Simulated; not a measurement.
# Re4Sn2Se6, PBE: a self-consistent calculation at fixed positions

Program: an electronic-structure code (development build), plane waves with its own PAW datasets. The cell is a known structure type with other elements put in, then strained and with its atoms displaced. It was generated, and needn't be a real material.

## Input

Lengths are in Å, energies in eV and positions fractional. Keys for the starting density, mixing and convergence are left out.

```yaml
crystal:
  lattice:
    - [3.385236, 5.903672, -0.0034]
    - [3.397743, -5.910896, 0.002137]
    - [2.267686, 0.000601, -6.421369]
  atoms:
    - { symbol: Re, position: [0.069154, 0.913789, 0.974468] }
    - { symbol: Re, position: [0.92739, 0.11118, 0.433153] }
    - { symbol: Re, position: [0.753849, 0.253314, 0.972717] }
    - { symbol: Re, position: [0.275588, 0.74076, 0.440321] }
    - { symbol: Sn, position: [0.448551, 0.626718, 0.941633] }
    - { symbol: Sn, position: [0.614614, 0.423274, 0.464739] }
    - { symbol: Se, position: [0.830386, 0.00297, 0.84595] }
    - { symbol: Se, position: [0.003364, 0.83434, 0.346192] }
    - { symbol: Se, position: [0.632168, 0.118434, 0.31907] }
    - { symbol: Se, position: [0.097481, 0.660541, 0.84726] }
    - { symbol: Se, position: [0.443782, 0.275249, 0.868895] }
    - { symbol: Se, position: [0.298199, 0.464897, 0.364204] }
kpoints:
  mp_grid: { grid: [3, 3, 3], shift: [0.5, 0.0, 0.5] }
magnetization:
  spin_polarized: false
scf:
  occupations: { method: fermi_dirac }
  lower_state_search: "off"
hamiltonian:
  pseudopotentials: { kind: paw }
  xc: pbe
basis:
  ecutwfc: 420
```

## Result

- Free energy: -88323.6739 eV per cell, -7360.3062 eV per atom (its zero depends on the PAW datasets)
- Energy extrapolated to zero smearing: -88323.5705 eV per cell
- Valence electrons: 184
- k-points at the start of the run: 14
- Spin: not polarised

Electrons near each atom are the smooth valence density's integral over a sphere (radii in Å: Re 1.40, Sn 1.40, Se 1.40). The spheres may overlap, only waves up to 11 Å⁻¹ are summed, and the values aren't ionic charges.

| Atom | Electrons |
|---|---|
| Re 1 | 14.26 |
| Re 2 | 13.88 |
| Re 3 | 14.07 |
| Re 4 | 14.08 |
| Sn 5 | 12.40 |
| Sn 6 | 12.46 |
| Se 7 | 15.73 |
| Se 8 | 15.58 |
| Se 9 | 15.91 |
| Se 10 | 15.67 |
| Se 11 | 15.49 |
| Se 12 | 15.89 |

Long-wave Fourier components of the smooth valence density, as its integral over the cell times exp(-iG·r), in electrons:

| h k l | d, Å | Re | Im |
|---|---|---|---|
| 0 0 1 | 6.421 | 3.71 | -5.67 |
| 1 -1 0 | 5.907 | -3.14 | -0.64 |
| 0 1 0 | 5.630 | 8.96 | -1.40 |
| 1 0 0 | 5.619 | 6.63 | 0.34 |
| 0 1 1 | 5.025 | 5.23 | -4.40 |
| 1 0 1 | 5.020 | 0.15 | 7.61 |
| 1 -1 1 | 4.349 | 4.37 | -4.33 |
| 1 -1 -1 | 4.345 | -3.93 | -11.4 |
| 0 1 -1 | 3.727 | 8.06 | 2.30 |
| 1 0 -1 | 3.722 | 2.45 | 3.56 |
| 1 -2 0 | 3.357 | -2.06 | 3.11 |
| 2 -1 0 | 3.350 | 0.09 | -9.28 |
| 1 1 1 | 3.341 | -0.71 | -1.41 |
| 0 1 2 | 3.225 | -9.12 | 2.79 |

This state isn't known to be the ground state.
